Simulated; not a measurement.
# Ba2Sn2Cu4Se8, r2SCAN: a self-consistent calculation at fixed positions

Program: an electronic-structure code (development build), plane waves with its own PAW datasets. The cell is a slab in vacuum. It was generated, and needn't be a real material.

## Input

Lengths are in Å, energies in eV and positions fractional. Keys for the starting density, mixing and convergence are left out.

```yaml
crystal:
  lattice:
    - [10.811581, 0.0, 0.0]
    - [-0.032206, 6.453324, 0.0]
    - [0.0, 0.0, 13.548176]
  atoms:
    - { symbol: Ba, position: [0.988481, 0.233809, 0.331635] }
    - { symbol: Ba, position: [0.514123, 0.249184, 0.316368] }
    - { symbol: Sn, position: [0.748308, 0.283486, 0.096745] }
    - { symbol: Sn, position: [0.249546, 0.82254, 0.196399] }
    - { symbol: Cu, position: [0.877905, 0.699384, 0.24471] }
    - { symbol: Cu, position: [0.131141, 0.387405, 0.067251] }
    - { symbol: Cu, position: [0.613175, 0.723591, 0.243639] }
    - { symbol: Cu, position: [0.379003, 0.377244, 0.072792] }
    - { symbol: Se, position: [0.934325, 0.480707, 0.111987] }
    - { symbol: Se, position: [0.059534, 0.744725, 0.314684] }
    - { symbol: Se, position: [0.585986, 0.490536, 0.12112] }
    - { symbol: Se, position: [0.426603, 0.719945, 0.325047] }
    - { symbol: Se, position: [0.747522, 0.023057, 0.248018] }
    - { symbol: Se, position: [0.252177, 0.214551, 0.195379] }
    - { symbol: Se, position: [0.737825, 0.513608, 0.374352] }
    - { symbol: Se, position: [0.244587, 0.711924, 0.05452] }
kpoints:
  mp_grid: { grid: [2, 3, 1], shift: [0.5, 0.5, 0.0] }
magnetization:
  spin_polarized: false
scf:
  occupations: { method: fermi_dirac }
  lower_state_search: "off"
hamiltonian:
  pseudopotentials: { kind: paw }
  xc: r2scan
basis:
  ecutwfc: 500
```

## Result

- Free energy: -94362.1537 eV per cell, -5897.6346 eV per atom (its zero depends on the PAW datasets)
- Energy extrapolated to zero smearing: -94362.0695 eV per cell
- Valence electrons: 252
- k-points at the start of the run: 3
- Spin: not polarised

Electrons near each atom are the smooth valence density's integral over a sphere (radii in Å: Ba 1.40, Sn 1.40, Cu 1.40, Se 1.40). The spheres may overlap, only waves up to 11 Å⁻¹ are summed, and the values aren't ionic charges.

| Atom | Electrons |
|---|---|
| Ba 1 | 7.32 |
| Ba 2 | 7.40 |
| Sn 3 | 12.51 |
| Sn 4 | 12.71 |
| Cu 5 | 18.70 |
| Cu 6 | 18.52 |
| Cu 7 | 18.75 |
| Cu 8 | 18.36 |
| Se 9 | 15.27 |
| Se 10 | 15.19 |
| Se 11 | 15.43 |
| Se 12 | 15.07 |
| Se 13 | 15.15 |
| Se 14 | 15.20 |
| Se 15 | 15.03 |
| Se 16 | 15.57 |

Long-wave Fourier components of the smooth valence density, as its integral over the cell times exp(-iG·r), in electrons:

| h k l | d, Å | Re | Im |
|---|---|---|---|
| 0 0 1 | 13.548 | 61.6 | -187 |
| 1 0 0 | 10.811 | -1.33 | 1.84 |
| 1 0 1 | 8.451 | 16.3 | -29.3 |
| 1 0 -1 | 8.451 | -13.2 | -33.4 |
| 0 0 2 | 6.774 | -58.0 | -47.7 |
| 0 1 0 | 6.453 | -64.0 | 20.5 |
| 0 1 1 | 5.826 | -6.89 | 4.96 |
| 0 1 -1 | 5.826 | -64.7 | -57.7 |
| 1 0 2 | 5.740 | -22.3 | -32.9 |
| 1 0 -2 | 5.740 | 27.2 | -32.1 |
| 1 -1 0 | 5.553 | 4.08 | -7.04 |
| 1 1 0 | 5.529 | -2.24 | -5.59 |
| 2 0 0 | 5.406 | -28.0 | -3.89 |
| 1 -1 1 | 5.138 | -14.2 | 2.77 |

This state isn't known to be the ground state.
